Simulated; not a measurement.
# K2Cl2O6, PBE: a self-consistent calculation at fixed positions

Program: an electronic-structure code (development build), plane waves with its own PAW datasets. The cell is disordered. It was generated, and needn't be a real material.

## Input

Lengths are in Å, energies in eV and positions fractional. Keys for the starting density, mixing and convergence are left out.

```yaml
crystal:
  lattice:
    - [4.99154, 0.884709, 0.466703]
    - [0.703107, 6.781334, -0.30209]
    - [-0.750927, 0.272386, 5.794203]
  atoms:
    - { symbol: K, position: [0.599698, 0.876419, 0.28938] }
    - { symbol: K, position: [0.200469, 0.505641, 0.614866] }
    - { symbol: Cl, position: [0.735036, 0.309705, 0.334684] }
    - { symbol: Cl, position: [0.274191, 0.933234, 0.811383] }
    - { symbol: O, position: [0.274463, 0.332354, 0.143589] }
    - { symbol: O, position: [0.649143, 0.666109, 0.804258] }
    - { symbol: O, position: [0.492511, 0.520592, 0.05158] }
    - { symbol: O, position: [0.135437, 0.738559, 0.065787] }
    - { symbol: O, position: [0.098865, 0.10853, 0.5042] }
    - { symbol: O, position: [0.894199, 0.434774, 0.015584] }
kpoints:
  mp_grid: { grid: [4, 3, 3], shift: [0.0, 0.0, 0.5] }
magnetization:
  spin_polarized: false
scf:
  occupations: { method: fermi_dirac }
  lower_state_search: "off"
hamiltonian:
  pseudopotentials: { kind: paw }
  xc: pbe
basis:
  ecutwfc: 420
```

## Result

- Free energy: -8619.5239 eV per cell, -861.9524 eV per atom (its zero depends on the PAW datasets)
- Energy extrapolated to zero smearing: -8619.3752 eV per cell
- Valence electrons: 68
- k-points at the start of the run: 19
- Spin: not polarised

Electrons near each atom are the smooth valence density's integral over a sphere (radii in Å: K 1.40, Cl 1.28, O 0.95). The spheres may overlap, only waves up to 11 Å⁻¹ are summed, and the values aren't ionic charges.

| Atom | Electrons |
|---|---|
| K 1 | 7.80 |
| K 2 | 7.81 |
| Cl 3 | 5.97 |
| Cl 4 | 5.92 |
| O 5 | 5.19 |
| O 6 | 5.24 |
| O 7 | 5.16 |
| O 8 | 5.22 |
| O 9 | 5.27 |
| O 10 | 5.18 |

Long-wave Fourier components of the smooth valence density, as the integral over the cell of the density times exp(-iG·r), in electrons:

| h k l | d, Å | Re | Im |
|---|---|---|---|
| 0 1 0 | 6.572 | -11.2 | 2.95 |
| 0 0 1 | 5.847 | 7.42 | -5.36 |
| 1 0 0 | 4.901 | -1.86 | -7.57 |
| 1 1 0 | 4.562 | -0.63 | -8.79 |
| 0 1 -1 | 4.376 | -2.77 | 8.49 |
| 0 1 1 | 4.360 | -16.9 | 5.83 |
| 1 0 -1 | 3.803 | -9.67 | -3.32 |
| 1 0 1 | 3.711 | 2.70 | 3.68 |
| 1 1 -1 | 3.642 | -3.74 | -1.88 |
| 1 1 1 | 3.552 | 7.45 | -0.57 |
| 1 -1 0 | 3.502 | 1.42 | 4.91 |
| 0 2 0 | 3.286 | 4.47 | 7.35 |
| 1 2 0 | 3.150 | -2.31 | -8.65 |
| 1 -1 -1 | 3.026 | -4.19 | -9.17 |

This state isn't known to be the ground state.
